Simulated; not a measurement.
# Ga2N2, r2SCAN: a self-consistent calculation at fixed positions

Program: an electronic-structure code (development build), plane waves with its own PAW datasets. The cell is strained, with displaced atoms. It was generated, and needn't be a real material.

## Input

Lengths are in Å, energies in eV and positions fractional. Keys for the starting density, mixing and convergence are left out.

```yaml
crystal:
  lattice:
    - [3.206796, 0.000366, 0.002293]
    - [-1.603081, 2.773072, -0.007223]
    - [0.003735, -0.011426, 5.241331]
  atoms:
    - { symbol: Ga, position: [0.662038, 0.342479, 0.552857] }
    - { symbol: Ga, position: [0.314654, 0.697325, 0.081489] }
    - { symbol: "N", position: [0.715118, 0.314796, 0.966523] }
    - { symbol: "N", position: [0.342149, 0.680247, 0.444919] }
kpoints:
  mp_grid: { grid: [6, 6, 4], shift: [0.0, 0.5, 0.0] }
magnetization:
  spin_polarized: false
scf:
  occupations: { method: fermi_dirac, width: 0.0209 }
  lower_state_search: "off"
hamiltonian:
  pseudopotentials: { kind: paw }
  xc: r2scan
basis:
  ecutwfc: 500
```

## Result

- Free energy: -8352.0274 eV per cell, -2088.0068 eV per atom (its zero depends on the PAW datasets)
- Energy extrapolated to zero smearing: -8352.0274 eV per cell
- Valence electrons: 36
- k-points at the start of the run: 72
- Spin: not polarised

Electrons near each atom are the smooth valence density's integral over a sphere (radii in Å: Ga 1.40, N 1.02). The spheres may overlap, only waves up to 11 Å⁻¹ are summed, and the values aren't ionic charges.

| Atom | Electrons |
|---|---|
| Ga 1 | 12.77 |
| Ga 2 | 13.24 |
| N 3 | 5.07 |
| N 4 | 5.08 |

Long-wave Fourier components of the smooth valence density, as its integral over the cell times exp(-iG·r), in electrons:

| h k l | d, Å | Re | Im |
|---|---|---|---|
| 0 0 1 | 5.241 | -0.59 | -2.40 |
| 1 0 0 | 2.776 | -10.5 | -0.10 |
| 1 -1 0 | 2.776 | -14.5 | -1.11 |
| 0 1 0 | 2.773 | -10.3 | 0.90 |
| 0 0 2 | 2.621 | 16.2 | -9.05 |
| 1 -1 1 | 2.457 | 3.42 | 9.52 |
| 0 1 -1 | 2.456 | -5.44 | 7.92 |
| 1 0 -1 | 2.454 | 9.38 | -8.50 |
| 1 0 1 | 2.453 | -5.17 | -7.29 |
| 1 -1 -1 | 2.450 | -9.01 | 5.82 |
| 0 1 1 | 2.447 | 9.29 | 7.98 |
| 0 1 -2 | 1.909 | -6.92 | -4.77 |
| 1 -1 2 | 1.909 | -7.51 | 2.57 |
| 1 0 -2 | 1.907 | -3.86 | -1.89 |

This state isn't known to be the ground state.
